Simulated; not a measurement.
# TbSbAg, PBE: a self-consistent calculation at fixed positions

Program: an electronic-structure code (development build), plane waves with its own PAW datasets. The cell is a known structure type with other elements put in, then strained and with its atoms displaced. It was generated, and needn't be a real material.

## Input

Lengths are in Å, energies in eV and positions fractional. Keys for the starting density, mixing and convergence are left out.

```yaml
crystal:
  lattice:
    - [-0.049757, 3.274512, 3.519579]
    - [3.259658, 0.044562, 3.42526]
    - [3.245373, 3.165908, 0.058848]
  atoms:
    - { symbol: Tb, position: [0.499052, 0.500864, 0.50806], spin: 6, spin_axis: [-0.24644, -0.72833, 0.63937] }
    - { symbol: Sb, position: [0.012495, 0.999615, 0.986549] }
    - { symbol: Ag, position: [0.242568, 0.25409, 0.251922] }
kpoints:
  mp_grid: { grid: [5, 5, 5], shift: [0.5, 0.5, 0.5] }
magnetization:
  noncollinear: true
  spin_orbit: false
scf:
  occupations: { method: fermi_dirac }
hamiltonian:
  pseudopotentials: { kind: paw }
  xc: pbe
basis:
  ecutwfc: 420
```

## Result

- Free energy: -24020.2668 eV per cell, -8006.7556 eV per atom (its zero depends on the PAW datasets)
- Energy extrapolated to zero smearing: -24020.1614 eV per cell
- Valence electrons: 53
- k-points at the start of the run: 63
- Spin: spinor wavefunctions
- Total spin moment of the cell: about (-1.4, -4.1, 3.6) μB

Electrons near each atom are the smooth valence density's integral over a sphere (radii in Å: Tb 1.40, Sb 1.40, Ag 1.40). The spheres may overlap, only waves up to 11 Å⁻¹ are summed, and the values aren't ionic charges. The spin moments are the program's own, under a smooth weight round each atom that overlaps its neighbours', so an atom can show some of a neighbour's spin and they needn't add up to the total.

| Atom | Electrons | Spin moment (x, y, z), μB |
|---|---|---|
| Tb 1 | 16.87 | -1.34, -3.96, 3.47 |
| Sb 2 | 13.23 | 0.01, 0.02, -0.02 |
| Ag 3 | 18.34 | 0.00, 0.01, -0.01 |

Long-wave Fourier components of the smooth valence density, as its integral over the cell times exp(-iG·r), in electrons:

| h k l | d, Å | Re | Im |
|---|---|---|---|
| 1 0 0 | 3.909 | -2.35 | -15.7 |
| 1 1 1 | 3.830 | -3.08 | 15.4 |
| 0 1 0 | 3.766 | -3.32 | -14.4 |
| 0 0 1 | 3.740 | -3.12 | -12.8 |
| 1 1 0 | 3.440 | 8.81 | -1.03 |
| 0 1 1 | 3.277 | 8.40 | 0.62 |
| 1 0 1 | 3.195 | 8.23 | -0.94 |
| 2 1 1 | 2.397 | 27.0 | -0.34 |
| 1 0 -1 | 2.384 | 26.7 | -0.01 |
| 1 2 1 | 2.361 | 26.6 | -0.61 |
| 1 -1 0 | 2.310 | 25.9 | 0.27 |
| 0 1 -1 | 2.289 | 25.6 | -0.28 |
| 1 1 2 | 2.266 | 25.3 | -0.30 |
| 2 1 0 | 2.088 | -2.69 | 7.73 |

This state isn't known to be the ground state. An open f shell has many self-consistent states, and a run often ends in a higher one.
